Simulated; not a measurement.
# Lu2SmRb, r2SCAN: a self-consistent calculation at fixed positions

Program: an electronic-structure code (development build), plane waves with its own PAW datasets. The cell is a known structure type with other elements put in, at an estimated volume. It was generated, and needn't be a real material.

## Input

Lengths are in Å, energies in eV and positions fractional. Keys for the starting density, mixing and convergence are left out.

```yaml
crystal:
  lattice:
    - [2.114809, 3.662954, 0.0]
    - [-2.114809, 3.662954, 0.0]
    - [0.0, -2.441969, 7.789725]
  atoms:
    - { symbol: Lu, position: [0.2337, 0.2337, 0.7011] }
    - { symbol: Lu, position: [0.7663, 0.7663, 0.2989] }
    - { symbol: Sm, position: [0.5, 0.5, 0.5] }
    - { symbol: Rb, position: [0.0, 0.0, 0.0] }
kpoints:
  mp_grid: { grid: [5, 5, 3], shift: [0.0, 0.0, 0.0] }
magnetization:
  spin_polarized: false
scf:
  occupations: { method: fermi_dirac }
  lower_state_search: standard
hamiltonian:
  pseudopotentials: { kind: paw }
  xc: r2scan
basis:
  ecutwfc: 500
```

## Result

- Free energy: -41014.0085 eV per cell, -10253.5021 eV per atom (its zero depends on the PAW datasets)
- Energy extrapolated to zero smearing: -41013.9306 eV per cell
- Valence electrons: 75
- k-points at the start of the run: 38 (the crystal's symmetry wasn't imposed)
- Spin: not polarised

Electrons near each atom are the smooth valence density's integral over a sphere (radii in Å: Lu 1.40, Sm 1.40, Rb 1.40). The spheres may overlap, only waves up to 11 Å⁻¹ are summed, and the values aren't ionic charges.

| Atom | Electrons |
|---|---|
| Lu 1 | 22.96 |
| Lu 2 | 22.96 |
| Sm 3 | 14.10 |
| Rb 4 | 7.56 |

Long-wave Fourier components of the smooth valence density, as its integral over the cell times exp(-iG·r), in electrons:

| h k l | d, Å | Re | Im |
|---|---|---|---|
| 0 0 1 | 7.790 | -20.8 | 0.00 |
| 0 0 2 | 3.895 | -15.7 | 0.00 |
| 0 1 0 | 3.619 | -1.22 | 0.00 |
| 1 0 0 | 3.619 | -1.22 | 0.00 |
| 1 1 -1 | 3.619 | -1.22 | 0.00 |
| 0 1 -1 | 3.495 | -21.5 | 0.00 |
| 1 0 -1 | 3.495 | -21.5 | 0.00 |
| 1 1 0 | 3.495 | -21.5 | 0.00 |
| 0 1 1 | 3.103 | 45.0 | 0.00 |
| 1 0 1 | 3.103 | 45.0 | 0.00 |
| 1 1 -2 | 3.103 | 45.0 | 0.00 |
| 0 1 -2 | 2.883 | 12.2 | 0.00 |
| 1 0 -2 | 2.883 | 12.2 | 0.00 |
| 1 1 1 | 2.883 | 12.2 | 0.00 |

This state isn't known to be the ground state.
